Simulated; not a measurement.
# Cl2N2Ti2, HSE06: a self-consistent calculation at fixed positions

Program: an electronic-structure code (development build), plane waves with its own PAW datasets. The cell is strained, with displaced atoms. It was generated, and needn't be a real material.

## Input

Lengths are in Å, energies in eV and positions fractional. Keys for the starting density, mixing and convergence are left out.

```yaml
crystal:
  lattice:
    - [3.85966, -0.042911, -0.005074]
    - [-0.035511, 3.177633, -0.056593]
    - [-0.010057, -0.135542, 7.284275]
  atoms:
    - { symbol: Cl, position: [0.007771, 0.002543, 0.345482] }
    - { symbol: Cl, position: [0.525055, 0.51328, 0.676464] }
    - { symbol: "N", position: [0.010538, 0.037434, 0.936562] }
    - { symbol: "N", position: [0.505459, 0.499497, 0.03352] }
    - { symbol: Ti, position: [0.011806, 0.524872, 0.085211], spin: 1.0 }
    - { symbol: Ti, position: [0.508286, 0.006907, 0.907188], spin: 1.0 }
kpoints:
  mp_grid: { grid: [3, 3, 2], shift: [0, 0, 0] }
magnetization:
  spin_polarized: true
scf:
  occupations: { method: fermi_dirac }
hamiltonian:
  pseudopotentials: { kind: paw }
  xc: hse06
basis:
  ecutwfc: 420
```

## Result

The hybrid ran on the mesh above. Its free energy and density were then corrected to a 5×6×3 mesh, by adding the change that a PBE run showed between the two meshes.

- Free energy: -7934.7784 eV per cell, -1322.4631 eV per atom (its zero depends on the PAW datasets)
- Valence electrons: 48
- k-points at the start of the run: 10
- Spin: collinear, with every site's spin moment under 0.01 μB

Electrons near each atom are the smooth valence density's integral over a sphere (radii in Å: Cl 1.28, N 1.02, Ti 1.40). The spheres may overlap, only waves up to 11 Å⁻¹ are summed, and the values aren't ionic charges.

| Atom | Electrons |
|---|---|
| Cl 1 | 6.27 |
| Cl 2 | 6.38 |
| N 3 | 5.21 |
| N 4 | 5.31 |
| Ti 5 | 11.95 |
| Ti 6 | 12.52 |

Long-wave Fourier components of the smooth valence density, as its integral over the cell times exp(-iG·r), in electrons:

| h k l | d, Å | Re | Im |
|---|---|---|---|
| 0 0 1 | 7.281 | 20.8 | 1.73 |
| 1 0 0 | 3.859 | -0.02 | 0.18 |
| 0 0 2 | 3.640 | 9.29 | 2.21 |
| 1 0 -1 | 3.414 | 0.58 | 12.6 |
| 1 0 1 | 3.405 | -1.70 | -13.5 |
| 0 1 0 | 3.175 | 0.01 | 0.25 |
| 0 1 -1 | 2.950 | -1.51 | -3.64 |
| 0 1 1 | 2.873 | -0.03 | 3.33 |
| 1 0 -2 | 2.652 | 0.60 | 2.89 |
| 1 0 2 | 2.644 | 0.46 | -3.66 |
| 1 -1 0 | 2.479 | -1.21 | -0.33 |
| 0 1 -2 | 2.437 | -2.30 | -18.3 |
| 0 0 3 | 2.427 | 6.99 | -0.10 |
| 1 1 0 | 2.425 | -1.34 | 0.26 |

This state isn't known to be the ground state. A hybrid can settle in a wrong state on a partly filled d or f shell, so these values are doubtful.
